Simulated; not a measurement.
# S4Fe2K2, PBE with spin-orbit coupling: a self-consistent calculation at fixed positions

Program: an electronic-structure code (development build), plane waves with its own PAW datasets. The cell matches entry 1527168 of the Crystallography Open Database, at 1.012 times its volume per atom.

## Input

Lengths are in Å, energies in eV and positions fractional. Keys for the starting density, mixing and convergence are left out.

```yaml
crystal:
  lattice:
    - [3.53913568, 5.66261708, 0.0]
    - [3.53913568, -5.66261708, 0.0]
    - [2.07477688, 0.0, -5.00895629]
  atoms:
    - { symbol: S, position: [0.306, 0.084, 0.9] }
    - { symbol: S, position: [0.916, 0.694, 0.6] }
    - { symbol: S, position: [0.694, 0.916, 0.1] }
    - { symbol: S, position: [0.084, 0.306, 0.4] }
    - { symbol: Fe, position: [0.992, 0.008, 0.75], spin: 4, spin_axis: [0.38268, 0.0, -0.92388] }
    - { symbol: Fe, position: [0.008, 0.992, 0.25], spin: -4, spin_axis: [0.38268, 0.0, -0.92388] }
    - { symbol: K, position: [0.355, 0.645, 0.75] }
    - { symbol: K, position: [0.645, 0.355, 0.25] }
kpoints:
  mp_grid: { grid: [3, 3, 4], shift: [0.5, 0.5, 0.5] }
magnetization:
  noncollinear: true
  spin_orbit: true
scf:
  occupations: { method: fermi_dirac, width: 0.0275 }
hamiltonian:
  pseudopotentials: { kind: paw_fr }
  xc: pbe
basis:
  ecutwfc: 420
```

## Result

- Free energy: -15652.0321 eV per cell, -1956.5040 eV per atom (its zero depends on the PAW datasets)
- Energy extrapolated to zero smearing: -15652.0321 eV per cell
- Valence electrons: 74
- k-points at the start of the run: 24
- Spin: spinor wavefunctions
- Total spin moment of the cell: about (0.0, 0.0, 0.0) μB

Electrons near each atom are the smooth valence density's integral over a sphere (radii in Å: S 1.32, Fe 1.40, K 1.40). The spheres may overlap, only waves up to 11 Å⁻¹ are summed, and the values aren't ionic charges. The spin moments are the program's own, under a smooth weight round each atom that overlaps its neighbours', so an atom can show some of a neighbour's spin and they needn't add up to the total.

| Atom | Electrons | Spin moment (x, y, z), μB |
|---|---|---|
| S 1 | 5.37 | -0.02, 0.00, 0.03 |
| S 2 | 5.37 | -0.02, 0.00, 0.03 |
| S 3 | 5.37 | 0.02, 0.00, -0.03 |
| S 4 | 5.37 | 0.02, 0.00, -0.03 |
| Fe 5 | 15.86 | 1.73, 0.00, -2.16 |
| Fe 6 | 15.86 | -1.73, 0.00, 2.16 |
| K 7 | 7.81 | 0.00, 0.00, 0.00 |
| K 8 | 7.81 | 0.00, 0.00, 0.00 |

Long-wave Fourier components of the smooth valence density, as its integral over the cell times exp(-iG·r), in electrons:

| h k l | d, Å | Re | Im |
|---|---|---|---|
| 0 1 0 | 5.663 | 24.6 | 0.00 |
| 1 0 0 | 5.663 | 24.6 | 0.00 |
| 1 -1 0 | 5.663 | 28.2 | 0.00 |
| 0 1 1 | 4.580 | -2.93 | 0.00 |
| 1 0 1 | 4.580 | 2.93 | 0.00 |
| 1 -1 1 | 3.752 | -5.76 | 0.00 |
| 1 -1 -1 | 3.752 | 5.76 | 0.00 |
| 1 1 0 | 3.270 | 25.3 | 0.00 |
| 1 -2 0 | 3.269 | 31.2 | 0.00 |
| 2 -1 0 | 3.269 | 31.2 | 0.00 |
| 0 1 -1 | 3.255 | 14.8 | 0.00 |
| 1 0 -1 | 3.255 | -14.8 | 0.00 |
| 1 -2 -1 | 3.014 | 4.56 | 0.00 |
| 2 -1 1 | 3.014 | -4.56 | 0.00 |

This state isn't known to be the ground state.
